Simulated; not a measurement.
# Ce3Au3In3, PBE: a self-consistent calculation at fixed positions

Program: an electronic-structure code (development build), plane waves with its own PAW datasets. The cell is a slab in vacuum. It was generated, and needn't be a real material.

## Input

Lengths are in Å, energies in eV and positions fractional. Keys for the starting density, mixing and convergence are left out.

```yaml
crystal:
  lattice:
    - [7.552484, 0.0, 0.0]
    - [-0.072287, 4.182739, 0.0]
    - [0.0, 0.0, 18.565428]
  atoms:
    - { symbol: Ce, position: [0.548987, 0.430663, 0.075324] }
    - { symbol: Ce, position: [0.016042, 0.459338, 0.004305] }
    - { symbol: Ce, position: [0.90999, 0.526604, 0.22547] }
    - { symbol: Au, position: [0.305409, 0.453981, 0.231449] }
    - { symbol: Au, position: [0.795512, 0.070337, 0.334638] }
    - { symbol: Au, position: [0.835833, 0.077709, 0.101016] }
    - { symbol: In, position: [0.203491, 0.952886, 0.319277] }
    - { symbol: In, position: [0.220413, 0.028915, 0.137164] }
    - { symbol: In, position: [0.5506, 0.036126, 0.224254] }
kpoints:
  mp_grid: { grid: [3, 4, 1], shift: [0.0, 0.5, 0.0] }
magnetization:
  spin_polarized: false
scf:
  occupations: { method: fermi_dirac }
  lower_state_search: "off"
hamiltonian:
  pseudopotentials: { kind: paw }
  xc: pbe
basis:
  ecutwfc: 420
```

## Result

- Free energy: -75967.7825 eV per cell, -8440.8647 eV per atom (its zero depends on the PAW datasets)
- Energy extrapolated to zero smearing: -75967.2909 eV per cell
- Valence electrons: 132
- k-points at the start of the run: 6
- Spin: not polarised

Electrons near each atom are the smooth valence density's integral over a sphere (radii in Å: Ce 1.40, Au 1.40, In 1.40). The spheres may overlap, only waves up to 11 Å⁻¹ are summed, and the values aren't ionic charges.

| Atom | Electrons |
|---|---|
| Ce 1 | 9.36 |
| Ce 2 | 9.32 |
| Ce 3 | 9.32 |
| Au 4 | 18.05 |
| Au 5 | 17.78 |
| Au 6 | 18.01 |
| In 7 | 11.42 |
| In 8 | 11.59 |
| In 9 | 11.59 |

Long-wave Fourier components of the smooth valence density, as the integral over the cell of the density times exp(-iG·r), in electrons:

| h k l | d, Å | Re | Im |
|---|---|---|---|
| 0 0 1 | 18.565 | 36.5 | -97.0 |
| 0 0 2 | 9.283 | -35.4 | -24.9 |
| 1 0 0 | 7.551 | 11.2 | 3.72 |
| 1 0 1 | 6.995 | 3.23 | 0.31 |
| 1 0 -1 | 6.995 | 6.48 | 3.65 |
| 0 0 3 | 6.189 | 8.03 | 4.49 |
| 1 0 2 | 5.858 | 8.22 | 18.0 |
| 1 0 -2 | 5.858 | 11.9 | 7.95 |
| 1 0 3 | 4.787 | 32.8 | 2.02 |
| 1 0 -3 | 4.787 | -6.44 | 19.7 |
| 0 0 4 | 4.641 | 1.12 | -19.7 |
| 0 1 0 | 4.183 | 20.1 | -22.1 |
| 0 1 1 | 4.080 | -21.8 | -29.0 |
| 0 1 -1 | 4.080 | 7.63 | 9.97 |

This state isn't known to be the ground state. Spin polarisation was switched off, and a magnetic state may lie much lower.
